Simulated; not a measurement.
# Se4TiSc, a composed functional: a self-consistent calculation at fixed positions

Program: an electronic-structure code (development build), plane waves with its own PAW datasets. The cell is a known structure type with other elements put in, then strained and with its atoms displaced. It was generated, and needn't be a real material.

## Input

Lengths are in Å, energies in eV and positions fractional. Keys for the starting density, mixing and convergence are left out.

```yaml
crystal:
  lattice:
    - [6.188368, 0.000208, -0.000449]
    - [0.000125, 3.722109, -4.2e-05]
    - [-0.000457, -7.0e-05, 6.290179]
  atoms:
    - { symbol: Se, position: [0.206417, 0.986742, 0.344463], spin: 0.0 }
    - { symbol: Se, position: [0.745178, 0.974843, 0.660428], spin: 0.0 }
    - { symbol: Ti, position: [0.989423, 0.965926, 0.001424], spin: 1.0 }
    - { symbol: Se, position: [0.245848, 0.517809, 0.812415], spin: 0.0 }
    - { symbol: Se, position: [0.735585, 0.490413, 0.161955], spin: 0.0 }
    - { symbol: Sc, position: [0.994215, 0.456597, 0.495166], spin: 0.0 }
kpoints:
  mp_grid: { grid: [2, 3, 2], shift: [0, 0, 0] }
magnetization:
  spin_polarized: true
scf:
  occupations: { method: fermi_dirac, width: 0.0169 }
hamiltonian:
  pseudopotentials: { kind: paw }
  xc: { preset: r2scan0, exx: 0.187 }
basis:
  ecutwfc: 500
```

## Result

The hybrid ran on the mesh above. Its free energy and density were then corrected to a 3×5×3 mesh, by adding the change that an r2SCAN run showed between the two meshes.

- Free energy: -26561.1185 eV per cell, -4426.8531 eV per atom (its zero depends on the PAW datasets)
- Valence electrons: 87
- k-points at the start of the run: 8
- Spin: collinear, with every site's spin moment under 0.01 μB

Electrons near each atom are the smooth valence density's integral over a sphere (radii in Å: Se 1.40, Ti 1.40, Sc 1.40). The spheres may overlap, only waves up to 11 Å⁻¹ are summed, and the values aren't ionic charges.

| Atom | Electrons |
|---|---|
| Se 1 | 15.22 |
| Se 2 | 15.05 |
| Ti 3 | 10.63 |
| Se 4 | 15.01 |
| Se 5 | 15.03 |
| Sc 6 | 9.85 |

Long-wave Fourier components of the smooth valence density, as its integral over the cell times exp(-iG·r), in electrons:

| h k l | d, Å | Re | Im |
|---|---|---|---|
| 0 0 1 | 6.290 | -1.71 | 0.93 |
| 1 0 0 | 6.188 | 22.0 | 1.50 |
| 1 0 -1 | 4.412 | -3.04 | 4.52 |
| 1 0 1 | 4.411 | 0.24 | -0.05 |
| 0 1 0 | 3.722 | 0.91 | 3.38 |
| 0 1 -1 | 3.203 | -6.38 | 2.63 |
| 0 1 1 | 3.203 | -11.4 | 1.47 |
| 1 1 0 | 3.190 | 5.40 | 0.68 |
| 1 -1 0 | 3.189 | 3.35 | 0.42 |
| 0 0 2 | 3.145 | -8.14 | -1.54 |
| 2 0 0 | 3.094 | -28.8 | -7.58 |
| 1 1 -1 | 2.845 | 47.8 | 7.38 |
| 1 -1 -1 | 2.845 | 46.1 | -1.71 |
| 1 1 1 | 2.845 | -23.1 | -2.82 |

This state isn't known to be the ground state.
